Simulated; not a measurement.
# N3Eu, PBE: a self-consistent calculation at fixed positions

Program: an electronic-structure code (development build), plane waves with its own PAW datasets. The cell is disordered. It was generated, and needn't be a real material.

## Input

Lengths are in Å, energies in eV and positions fractional. Keys for the starting density, mixing and convergence are left out.

```yaml
crystal:
  lattice:
    - [3.357833, 0.198827, 0.275723]
    - [0.071727, 4.116257, -0.496335]
    - [0.125919, -0.998183, 3.671361]
  atoms:
    - { symbol: "N", position: [0.778845, 0.935585, 0.341023] }
    - { symbol: "N", position: [0.669703, 0.345634, 0.697275] }
    - { symbol: "N", position: [0.813557, 0.476788, 0.148388] }
    - { symbol: Eu, position: [0.246963, 0.900838, 0.799302] }
kpoints:
  mp_grid: { grid: [5, 5, 5], shift: [0.0, 0.0, 0.5] }
magnetization:
  spin_polarized: false
scf:
  occupations: { method: fermi_dirac }
  lower_state_search: "off"
hamiltonian:
  pseudopotentials: { kind: paw }
  xc: pbe
basis:
  ecutwfc: 420
```

## Result

- Free energy: -9909.2881 eV per cell, -2477.3220 eV per atom (its zero depends on the PAW datasets)
- Energy extrapolated to zero smearing: -9908.9339 eV per cell
- Valence electrons: 32
- k-points at the start of the run: 63
- Spin: not polarised

Electrons near each atom are the smooth valence density's integral over a sphere (radii in Å: N 1.02, Eu 1.40). The spheres may overlap, only waves up to 11 Å⁻¹ are summed, and the values aren't ionic charges.

| Atom | Electrons |
|---|---|
| N 1 | 4.75 |
| N 2 | 4.65 |
| N 3 | 4.57 |
| Eu 4 | 14.80 |

Long-wave Fourier components of the smooth valence density, as its integral over the cell times exp(-iG·r), in electrons:

| h k l | d, Å | Re | Im |
|---|---|---|---|
| 0 1 0 | 3.820 | 6.97 | 4.49 |
| 0 0 1 | 3.498 | 2.27 | 7.74 |
| 1 0 0 | 3.339 | 0.50 | -0.63 |
| 0 1 -1 | 3.284 | 1.67 | -4.45 |
| 1 1 0 | 2.664 | 6.68 | -7.06 |
| 1 0 1 | 2.590 | 11.0 | -5.91 |
| 1 -1 0 | 2.387 | -5.23 | -8.46 |
| 1 -1 1 | 2.374 | 5.64 | -8.70 |
| 1 1 -1 | 2.309 | -5.40 | -11.7 |
| 1 0 -1 | 2.272 | -7.79 | -0.68 |
| 0 1 1 | 2.194 | -1.85 | 4.97 |
| 0 2 -1 | 2.038 | 6.60 | 2.28 |
| 1 1 1 | 1.970 | 5.02 | 2.42 |
| 0 2 0 | 1.910 | 4.26 | 8.95 |

This state isn't known to be the ground state.
